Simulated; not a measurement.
# Ba2CaTeO6, r2SCAN: a self-consistent calculation at fixed positions

Program: an electronic-structure code (development build), plane waves with its own PAW datasets. The cell is strained, with displaced atoms. It was generated, and needn't be a real material.

## Input

Lengths are in Å, energies in eV and positions fractional. Keys for the starting density, mixing and convergence are left out.

```yaml
crystal:
  lattice:
    - [-0.004539, 4.173706, 4.262774]
    - [4.195745, -0.00142, 4.259654]
    - [4.150455, 4.125297, 0.043869]
  atoms:
    - { symbol: Ba, position: [0.246428, 0.258003, 0.242096] }
    - { symbol: Ba, position: [0.702971, 0.746395, 0.766008] }
    - { symbol: Ca, position: [0.004473, 0.986166, 0.0065] }
    - { symbol: Te, position: [0.518156, 0.502305, 0.501614] }
    - { symbol: O, position: [0.692353, 0.287669, 0.305433] }
    - { symbol: O, position: [0.26187, 0.719497, 0.289206] }
    - { symbol: O, position: [0.274595, 0.73896, 0.740067] }
    - { symbol: O, position: [0.729568, 0.271695, 0.738855] }
    - { symbol: O, position: [0.267787, 0.263659, 0.761261] }
    - { symbol: O, position: [0.704572, 0.772105, 0.223615] }
kpoints:
  mp_grid: { grid: [4, 4, 4], shift: [0.0, 0.0, 0.5] }
magnetization:
  spin_polarized: false
scf:
  occupations: { method: fermi_dirac, width: 0.0659 }
  lower_state_search: "off"
hamiltonian:
  pseudopotentials: { kind: paw }
  xc: r2scan
basis:
  ecutwfc: 500
```

## Result

- Free energy: -24166.1541 eV per cell, -2416.6154 eV per atom (its zero depends on the PAW datasets)
- Energy extrapolated to zero smearing: -24166.1541 eV per cell
- Valence electrons: 82
- k-points at the start of the run: 32
- Spin: not polarised

Electrons near each atom are the smooth valence density's integral over a sphere (radii in Å: Ba 1.40, Ca 1.40, Te 1.40, O 0.95). The spheres may overlap, only waves up to 11 Å⁻¹ are summed, and the values aren't ionic charges.

| Atom | Electrons |
|---|---|
| Ba 1 | 7.36 |
| Ba 2 | 7.38 |
| Ca 3 | 8.80 |
| Te 4 | 15.60 |
| O 5 | 5.93 |
| O 6 | 5.77 |
| O 7 | 5.77 |
| O 8 | 5.82 |
| O 9 | 5.71 |
| O 10 | 5.76 |

Long-wave Fourier components of the smooth valence density, as its integral over the cell times exp(-iG·r), in electrons:

| h k l | d, Å | Re | Im |
|---|---|---|---|
| 1 0 0 | 4.857 | -12.4 | 0.27 |
| 0 1 0 | 4.852 | -8.32 | 0.92 |
| 1 1 1 | 4.849 | -8.64 | 1.97 |
| 0 0 1 | 4.783 | -6.33 | 0.38 |
| 1 1 0 | 4.239 | 18.4 | -1.58 |
| 0 1 1 | 4.175 | 19.1 | 1.38 |
| 1 0 1 | 4.150 | 17.9 | -1.77 |
| 1 2 1 | 2.989 | 12.9 | 2.50 |
| 2 1 1 | 2.982 | 12.8 | -1.51 |
| 1 -1 0 | 2.961 | 12.8 | -0.21 |
| 1 0 -1 | 2.960 | 13.0 | -0.98 |
| 0 1 -1 | 2.949 | 12.7 | 1.73 |
| 1 1 2 | 2.926 | 12.1 | 3.06 |
| 2 2 1 | 2.560 | -0.64 | 2.10 |

This state isn't known to be the ground state.
